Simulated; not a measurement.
# Tl2Na2, PBE: a self-consistent calculation at fixed positions

Program: an electronic-structure code (development build), plane waves with its own PAW datasets. The cell is strained, with displaced atoms. It was generated, and needn't be a real material.

## Input

Lengths are in Å, energies in eV and positions fractional. Keys for the starting density, mixing and convergence are left out.

```yaml
crystal:
  lattice:
    - [0.099501, 3.722782, 3.691928]
    - [3.765011, 0.055638, 3.735791]
    - [3.800481, 3.802116, 0.020167]
  atoms:
    - { symbol: Tl, position: [0.491128, 0.508337, 0.497934] }
    - { symbol: Tl, position: [0.752219, 0.771909, 0.734632] }
    - { symbol: Na, position: [0.058399, 0.981109, 0.022031] }
    - { symbol: Na, position: [0.276711, 0.325161, 0.222552] }
kpoints:
  mp_grid: { grid: [4, 4, 4], shift: [0.5, 0.0, 0.5] }
magnetization:
  spin_polarized: false
scf:
  occupations: { method: fermi_dirac }
  lower_state_search: "off"
hamiltonian:
  pseudopotentials: { kind: paw }
  xc: pbe
basis:
  ecutwfc: 420
```

## Result

- Free energy: -25861.3775 eV per cell, -6465.3444 eV per atom (its zero depends on the PAW datasets)
- Energy extrapolated to zero smearing: -25861.3596 eV per cell
- Valence electrons: 44
- k-points at the start of the run: 32
- Spin: not polarised

Electrons near each atom are the smooth valence density's integral over a sphere (radii in Å: Tl 1.40, Na 1.40). The spheres may overlap, only waves up to 11 Å⁻¹ are summed, and the values aren't ionic charges.

| Atom | Electrons |
|---|---|
| Tl 1 | 11.31 |
| Tl 2 | 11.32 |
| Na 3 | 8.32 |
| Na 4 | 8.31 |

Long-wave Fourier components of the smooth valence density, as its integral over the cell times exp(-iG·r), in electrons:

| h k l | d, Å | Re | Im |
|---|---|---|---|
| 1 1 1 | 4.366 | 0.40 | -5.72 |
| 0 0 1 | 4.335 | -1.60 | 0.81 |
| 0 1 0 | 4.281 | -4.02 | 3.96 |
| 1 0 0 | 4.214 | -3.41 | -1.29 |
| 1 0 1 | 3.733 | -0.90 | -3.64 |
| 0 1 1 | 3.731 | 0.32 | 2.00 |
| 1 1 0 | 3.703 | 1.30 | 3.80 |
| 1 1 2 | 2.688 | 23.5 | -4.58 |
| 1 2 1 | 2.651 | 21.5 | -8.08 |
| 0 1 -1 | 2.638 | 22.7 | -3.93 |
| 2 1 1 | 2.620 | 21.2 | -7.96 |
| 1 0 -1 | 2.606 | 23.4 | -3.88 |
| 1 -1 0 | 2.592 | 22.8 | 0.30 |
| 1 2 2 | 2.280 | -2.98 | -1.66 |

This state isn't known to be the ground state.
